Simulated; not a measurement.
# MoKRb2F6, PBE: a self-consistent calculation at fixed positions

Program: an electronic-structure code (development build), plane waves with its own PAW datasets. The cell is disordered. It was generated, and needn't be a real material.

## Input

Lengths are in Å, energies in eV and positions fractional. Keys for the starting density, mixing and convergence are left out.

```yaml
crystal:
  lattice:
    - [5.627361, 0.804989, 0.005536]
    - [0.439031, 6.081033, -0.85586]
    - [-0.301163, -0.78358, 6.072278]
  atoms:
    - { symbol: Mo, position: [0.016601, 0.256963, 0.645615] }
    - { symbol: K, position: [0.091414, 0.031474, 0.100462] }
    - { symbol: Rb, position: [0.3454, 0.534636, 0.30913] }
    - { symbol: Rb, position: [0.577523, 0.006243, 0.724341] }
    - { symbol: F, position: [0.04637, 0.595857, 0.920312] }
    - { symbol: F, position: [0.735978, 0.814154, 0.083131] }
    - { symbol: F, position: [0.955836, 0.636296, 0.634228] }
    - { symbol: F, position: [0.830949, 0.409738, 0.357915] }
    - { symbol: F, position: [0.082162, 0.869664, 0.653978] }
    - { symbol: F, position: [0.509199, 0.68664, 0.943462] }
kpoints:
  mp_grid: { grid: [3, 3, 3], shift: [0.5, 0.0, 0.0] }
magnetization:
  spin_polarized: false
scf:
  occupations: { method: fermi_dirac }
  lower_state_search: "off"
hamiltonian:
  pseudopotentials: { kind: paw }
  xc: pbe
basis:
  ecutwfc: 420
```

## Result

- Free energy: -17870.2587 eV per cell, -1787.0259 eV per atom (its zero depends on the PAW datasets)
- Energy extrapolated to zero smearing: -17870.0259 eV per cell
- Valence electrons: 83
- k-points at the start of the run: 14
- Spin: not polarised

Electrons near each atom are the smooth valence density's integral over a sphere (radii in Å: Mo 1.40, K 1.40, Rb 1.40, F 0.96). The spheres may overlap, only waves up to 11 Å⁻¹ are summed, and the values aren't ionic charges.

| Atom | Electrons |
|---|---|
| Mo 1 | 12.12 |
| K 2 | 7.87 |
| Rb 3 | 7.46 |
| Rb 4 | 7.49 |
| F 5 | 6.61 |
| F 6 | 6.59 |
| F 7 | 6.68 |
| F 8 | 6.63 |
| F 9 | 6.65 |
| F 10 | 6.58 |

Long-wave Fourier components of the smooth valence density, as its integral over the cell times exp(-iG·r), in electrons:

| h k l | d, Å | Re | Im |
|---|---|---|---|
| 0 0 1 | 5.906 | 0.71 | 12.6 |
| 0 1 0 | 5.812 | -4.20 | 10.6 |
| 1 0 0 | 5.557 | 21.9 | 1.90 |
| 0 1 -1 | 4.816 | 7.66 | 7.56 |
| 1 1 0 | 4.491 | -4.38 | -7.70 |
| 1 0 -1 | 4.068 | -10.8 | -9.38 |
| 1 0 1 | 4.027 | -8.33 | 10.4 |
| 1 1 -1 | 4.001 | -0.38 | 11.2 |
| 0 1 1 | 3.691 | 2.45 | 20.2 |
| 1 -1 0 | 3.666 | -0.96 | 6.28 |
| 1 -1 1 | 3.361 | 10.7 | -4.10 |
| 1 1 1 | 3.262 | -5.23 | -6.47 |
| 0 1 -2 | 2.962 | -2.41 | 27.8 |
| 0 0 2 | 2.953 | -1.40 | -12.3 |

This state isn't known to be the ground state.
